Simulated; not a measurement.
# Tb2C2As2O2, a composed functional: a self-consistent calculation at fixed positions

Program: an electronic-structure code (development build), plane waves with its own PAW datasets. The cell is a known structure type with other elements put in, then strained and with its atoms displaced. It was generated, and needn't be a real material.

## Input

Lengths are in Å, energies in eV and positions fractional. Keys for the starting density, mixing and convergence are left out.

```yaml
crystal:
  lattice:
    - [3.972144, 0.03084, 0.029731]
    - [0.03084, 3.904261, -0.025185]
    - [0.059611, -0.050497, 7.942184]
  atoms:
    - { symbol: Tb, position: [0.254208, 0.273174, 0.131544] }
    - { symbol: Tb, position: [0.735663, 0.757213, 0.860807] }
    - { symbol: C, position: [0.754973, 0.234362, 0.501733] }
    - { symbol: C, position: [0.252209, 0.760244, 0.509678] }
    - { symbol: As, position: [0.235223, 0.258916, 0.664399] }
    - { symbol: As, position: [0.7495, 0.744178, 0.338323] }
    - { symbol: O, position: [0.754542, 0.255135, 0.002181] }
    - { symbol: O, position: [0.230478, 0.744021, 0.002758] }
kpoints:
  mp_grid: { grid: [5, 5, 3], shift: [0.5, 0.0, 0.0] }
magnetization:
  spin_polarized: false
scf:
  occupations: { method: methfessel_paxton, width: 0.0289 }
  lower_state_search: "off"
hamiltonian:
  pseudopotentials: { kind: paw }
  xc:
    exchange: { pbe: { weight: 1.0, kappa: 0.885, mu: 0.2799 } }
    correlation: pbesol
basis:
  ecutwfc: 420
```

## Result

- Free energy: -31493.2609 eV per cell, -3936.6576 eV per atom (its zero depends on the PAW datasets)
- Energy extrapolated to zero smearing: -31493.2611 eV per cell
- Valence electrons: 88
- k-points at the start of the run: 38
- Spin: not polarised

Electrons near each atom are the smooth valence density's integral over a sphere (radii in Å: Tb 1.40, C 1.06, As 1.40, O 0.95). The spheres may overlap, only waves up to 11 Å⁻¹ are summed, and the values aren't ionic charges.

| Atom | Electrons |
|---|---|
| Tb 1 | 17.11 |
| Tb 2 | 17.02 |
| C 3 | 3.34 |
| C 4 | 3.34 |
| As 5 | 14.02 |
| As 6 | 13.95 |
| O 7 | 5.76 |
| O 8 | 5.76 |

Long-wave Fourier components of the smooth valence density, as its integral over the cell times exp(-iG·r), in electrons:

| h k l | d, Å | Re | Im |
|---|---|---|---|
| 0 0 1 | 7.941 | 12.6 | 0.76 |
| 1 0 0 | 3.971 | 0.27 | 0.03 |
| 0 0 2 | 3.970 | 1.90 | -0.73 |
| 0 1 0 | 3.904 | -2.35 | 0.14 |
| 1 0 1 | 3.574 | -1.37 | -0.41 |
| 1 0 -1 | 3.531 | -0.22 | -0.90 |
| 0 1 -1 | 3.521 | -0.48 | -2.21 |
| 0 1 1 | 3.485 | -1.78 | 1.09 |
| 1 0 2 | 2.829 | -38.8 | -2.24 |
| 1 1 0 | 2.806 | -28.2 | 1.05 |
| 0 1 -2 | 2.802 | 39.0 | -2.99 |
| 1 0 -2 | 2.787 | 39.3 | 0.77 |
| 0 1 2 | 2.766 | -37.7 | 1.42 |
| 1 -1 0 | 2.762 | 27.7 | 3.60 |

This state isn't known to be the ground state.
